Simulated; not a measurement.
# Sb2Te2U2, PBE with spin-orbit coupling: a self-consistent calculation at fixed positions

Program: an electronic-structure code (development build), plane waves with its own PAW datasets. The cell matches entry 1537528 of the Crystallography Open Database, at 1.046 times its volume per atom.

## Input

Lengths are in Å, energies in eV and positions fractional. Keys for the starting density, mixing and convergence are left out.

```yaml
crystal:
  lattice:
    - [4.383755, 0.0, 0.0]
    - [0.0, 4.383755, 0.0]
    - [0.0, 0.0, 9.193856]
  atoms:
    - { symbol: Sb, position: [0.0, 0.0, 0.0] }
    - { symbol: Sb, position: [0.5, 0.5, 0.0] }
    - { symbol: Te, position: [0.0, 0.5, 0.6289] }
    - { symbol: Te, position: [0.5, 0.0, 0.3711] }
    - { symbol: U, position: [0.0, 0.5, 0.2685] }
    - { symbol: U, position: [0.5, 0.0, 0.7315] }
kpoints:
  mp_grid: { grid: [4, 4, 2], shift: [0.0, 0.0, 0.5] }
magnetization:
  noncollinear: true
  spin_orbit: true
scf:
  occupations: { method: fermi_dirac, width: 0.0138 }
hamiltonian:
  pseudopotentials: { kind: paw_fr }
  xc: pbe
basis:
  ecutwfc: 420
```

## Result

- Free energy: -55293.0611 eV per cell, -9215.5102 eV per atom (its zero depends on the PAW datasets)
- Energy extrapolated to zero smearing: -55293.0531 eV per cell
- Valence electrons: 90
- k-points at the start of the run: 6
- Spin: spinor wavefunctions, with every site's spin moment under 0.01 μB

Electrons near each atom are the smooth valence density's integral over a sphere (radii in Å: Sb 1.40, Te 1.40, U 1.40). The spheres may overlap, only waves up to 11 Å⁻¹ are summed, and the values aren't ionic charges.

| Atom | Electrons |
|---|---|
| Sb 1 | 13.15 |
| Sb 2 | 13.15 |
| Te 3 | 14.18 |
| Te 4 | 14.18 |
| U 5 | 10.78 |
| U 6 | 10.78 |

Long-wave Fourier components of the smooth valence density, as the integral over the cell of the density times exp(-iG·r), in electrons:

| h k l | d, Å | Re | Im |
|---|---|---|---|
| 0 0 1 | 9.194 | 4.52 | 0.00 |
| 0 0 2 | 4.597 | 4.43 | 0.00 |
| 0 1 1 | 3.957 | 0.00 | -1.07 |
| 0 1 -1 | 3.957 | 0.00 | 1.07 |
| 1 0 1 | 3.957 | 0.00 | 1.07 |
| 1 0 -1 | 3.957 | 0.00 | -1.07 |
| 0 1 2 | 3.172 | 0.00 | 17.0 |
| 0 1 -2 | 3.172 | 0.00 | -17.0 |
| 1 0 2 | 3.172 | 0.00 | -17.0 |
| 1 0 -2 | 3.172 | 0.00 | 17.0 |
| 1 1 0 | 3.100 | -12.5 | 0.00 |
| 1 -1 0 | 3.100 | -12.5 | 0.00 |
| 0 0 3 | 3.065 | 36.2 | 0.00 |
| 1 1 1 | 2.937 | 31.4 | 0.00 |

A later search on this cell and these settings reached a state 121 meV per atom lower, so the state above isn't the ground state. An open f shell has many self-consistent states, and a run often ends in a higher one.
